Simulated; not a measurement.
# BrC, HSE06: a self-consistent calculation at fixed positions

Program: an electronic-structure code (development build), plane waves with its own PAW datasets. The cell is a known structure type with other elements put in, at an estimated volume. It was generated, and needn't be a real material.

## Input

Lengths are in Å, energies in eV and positions fractional. Keys for the starting density, mixing and convergence are left out.

```yaml
crystal:
  lattice:
    - [0.0, 2.65711, 2.65711]
    - [2.65711, 0.0, 2.65711]
    - [2.65711, 2.65711, 0.0]
  atoms:
    - { symbol: Br, position: [0.0, 0.0, 0.0] }
    - { symbol: C, position: [0.5, 0.5, 0.5] }
kpoints:
  mp_grid: { grid: [4, 4, 4], shift: [0, 0, 0] }
magnetization:
  spin_polarized: false
scf:
  occupations: { method: fermi_dirac, width: 0.0268 }
hamiltonian:
  pseudopotentials: { kind: paw }
  xc: hse06
basis:
  ecutwfc: 420
```

## Result

The hybrid ran on the mesh above. Its free energy and density were then corrected to a 6×6×6 mesh, by adding the change that a PBE run showed between the two meshes.

- Free energy: -3029.4938 eV per cell, -1514.7469 eV per atom (its zero depends on the PAW datasets)
- Valence electrons: 11
- k-points at the start of the run: 8
- Spin: not polarised

Electrons near each atom are the smooth valence density's integral over a sphere (radii in Å: Br 1.40, C 1.06). The spheres may overlap, only waves up to 11 Å⁻¹ are summed, and the values aren't ionic charges.

| Atom | Electrons |
|---|---|
| Br 1 | 5.86 |
| C 2 | 2.95 |

Long-wave Fourier components of the smooth valence density, as its integral over the cell times exp(-iG·r), in electrons:

| h k l | d, Å | Re | Im |
|---|---|---|---|
| 1 1 1 | 3.068 | 0.71 | 0.00 |
| 0 0 1 | 3.068 | 0.71 | 0.00 |
| 0 1 0 | 3.068 | 0.71 | 0.00 |
| 1 0 0 | 3.068 | 0.71 | 0.00 |
| 0 1 1 | 2.657 | 3.89 | 0.00 |
| 1 0 1 | 2.657 | 3.89 | 0.00 |
| 1 1 0 | 2.657 | 3.89 | 0.00 |
| 1 1 2 | 1.879 | 1.33 | 0.00 |
| 1 2 1 | 1.879 | 1.33 | 0.00 |
| 1 -1 0 | 1.879 | 1.33 | 0.00 |
| 2 1 1 | 1.879 | 1.33 | 0.00 |
| 0 1 -1 | 1.879 | 1.33 | 0.00 |
| 1 0 -1 | 1.879 | 1.33 | 0.00 |
| 0 1 2 | 1.602 | -0.48 | 0.00 |

This state isn't known to be the ground state.
